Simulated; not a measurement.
# Sc3Mg3Au3, r2SCAN: a self-consistent calculation at fixed positions

Program: an electronic-structure code (development build), plane waves with its own PAW datasets. The cell is a known structure type with other elements put in, at an estimated volume. It was generated, and needn't be a real material.

## Input

Lengths are in Å, energies in eV and positions fractional. Keys for the starting density, mixing and convergence are left out.

```yaml
crystal:
  lattice:
    - [7.184531, 0.0, 0.0]
    - [-3.592266, 6.221987, 0.0]
    - [0.0, 0.0, 3.920184]
  atoms:
    - { symbol: Sc, position: [0.58449, 0.0, 0.0] }
    - { symbol: Sc, position: [0.41551, 0.41551, 0.0] }
    - { symbol: Sc, position: [0.0, 0.58449, 0.0] }
    - { symbol: Mg, position: [0.239, 0.0, 0.5] }
    - { symbol: Mg, position: [0.761, 0.761, 0.5] }
    - { symbol: Mg, position: [0.0, 0.239, 0.5] }
    - { symbol: Au, position: [0.3333, 0.6667, 0.5] }
    - { symbol: Au, position: [0.6667, 0.3333, 0.5] }
    - { symbol: Au, position: [0.0, 0.0, 0.0] }
kpoints:
  mp_grid: { grid: [3, 3, 5], shift: [0.0, 0.0, 0.5] }
magnetization:
  spin_polarized: false
scf:
  occupations: { method: fermi_dirac, width: 0.0398 }
  lower_state_search: "off"
hamiltonian:
  pseudopotentials: { kind: paw }
  xc: r2scan
basis:
  ecutwfc: 500
```

## Result

- Free energy: -51697.2421 eV per cell, -5744.1380 eV per atom (its zero depends on the PAW datasets)
- Energy extrapolated to zero smearing: -51697.2314 eV per cell
- Valence electrons: 120
- k-points at the start of the run: 12
- Spin: not polarised

Electrons near each atom are the smooth valence density's integral over a sphere (radii in Å: Sc 1.40, Mg 1.40, Au 1.40). The spheres may overlap, only waves up to 11 Å⁻¹ are summed, and the values aren't ionic charges.

| Atom | Electrons |
|---|---|
| Sc 1 | 9.40 |
| Sc 2 | 9.40 |
| Sc 3 | 9.40 |
| Mg 4 | 9.22 |
| Mg 5 | 9.22 |
| Mg 6 | 9.22 |
| Au 7 | 18.02 |
| Au 8 | 18.02 |
| Au 9 | 18.17 |

Long-wave Fourier components of the smooth valence density, as its integral over the cell times exp(-iG·r), in electrons:

| h k l | d, Å | Re | Im |
|---|---|---|---|
| 1 -1 0 | 6.222 | 3.43 | 0.00 |
| 1 0 0 | 6.222 | 3.45 | 0.00 |
| 0 1 0 | 6.222 | 3.45 | 0.00 |
| 0 0 1 | 3.920 | -15.2 | 0.00 |
| 2 -1 0 | 3.592 | 25.0 | 0.73 |
| 1 -2 0 | 3.592 | 25.0 | -0.73 |
| 1 1 0 | 3.592 | 25.0 | -0.73 |
| 1 -1 1 | 3.317 | 12.1 | 0.00 |
| 1 -1 -1 | 3.317 | 12.1 | 0.00 |
| 0 1 1 | 3.317 | 12.1 | 0.00 |
| 0 1 -1 | 3.317 | 12.1 | 0.00 |
| 1 0 1 | 3.317 | 12.1 | 0.00 |
| 1 0 -1 | 3.317 | 12.1 | 0.00 |
| 2 -2 0 | 3.111 | 5.61 | 0.00 |

This state isn't known to be the ground state.
